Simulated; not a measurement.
# NaNbO3, PBE: a self-consistent calculation at fixed positions

Program: an electronic-structure code (development build), plane waves with its own PAW datasets. The cell is disordered. It was generated, and needn't be a real material.

## Input

Lengths are in Å, energies in eV and positions fractional. Keys for the starting density, mixing and convergence are left out.

```yaml
crystal:
  lattice:
    - [4.117856, -0.050076, -0.33071]
    - [-0.609021, 3.739025, -0.599648]
    - [0.188437, -0.250296, 4.219907]
  atoms:
    - { symbol: Na, position: [0.00365, 0.126901, 0.317942] }
    - { symbol: Nb, position: [0.497458, 0.01322, 0.784303] }
    - { symbol: O, position: [0.55027, 0.425504, 0.40443] }
    - { symbol: O, position: [0.195866, 0.487391, 0.893658] }
    - { symbol: O, position: [0.420951, 0.755455, 0.230547] }
kpoints:
  mp_grid: { grid: [5, 5, 5], shift: [0.5, 0.5, 0.5] }
magnetization:
  spin_polarized: false
scf:
  occupations: { method: fermi_dirac }
  lower_state_search: "off"
hamiltonian:
  pseudopotentials: { kind: paw }
  xc: pbe
basis:
  ecutwfc: 420
```

## Result

- Free energy: -7734.4569 eV per cell, -1546.8914 eV per atom (its zero depends on the PAW datasets)
- Energy extrapolated to zero smearing: -7734.3962 eV per cell
- Valence electrons: 40
- k-points at the start of the run: 63
- Spin: not polarised

Electrons near each atom are the smooth valence density's integral over a sphere (radii in Å: Na 1.40, Nb 1.40, O 0.95). The spheres may overlap, only waves up to 11 Å⁻¹ are summed, and the values aren't ionic charges.

| Atom | Electrons |
|---|---|
| Na 1 | 8.52 |
| Nb 2 | 10.95 |
| O 3 | 5.51 |
| O 4 | 5.49 |
| O 5 | 5.52 |

Long-wave Fourier components of the smooth valence density, as the integral over the cell of the density times exp(-iG·r), in electrons:

| h k l | d, Å | Re | Im |
|---|---|---|---|
| 0 0 1 | 4.117 | -0.91 | -2.96 |
| 1 0 0 | 4.069 | -8.83 | -5.96 |
| 0 1 0 | 3.687 | 4.00 | -3.66 |
| 0 1 -1 | 3.125 | -0.22 | 2.08 |
| 1 0 -1 | 3.004 | -1.32 | 0.86 |
| 1 -1 0 | 2.997 | -2.15 | 8.75 |
| 1 0 1 | 2.795 | 1.27 | -9.53 |
| 1 -1 1 | 2.592 | -2.53 | -5.90 |
| 1 1 0 | 2.527 | 2.48 | -3.51 |
| 0 1 1 | 2.479 | -1.35 | 4.08 |
| 1 1 -1 | 2.378 | 2.50 | 16.6 |
| 1 -1 -1 | 2.282 | -9.24 | 11.8 |
| 0 0 2 | 2.058 | -8.37 | 10.9 |
| 2 0 0 | 2.035 | 11.0 | -1.24 |

This state isn't known to be the ground state.
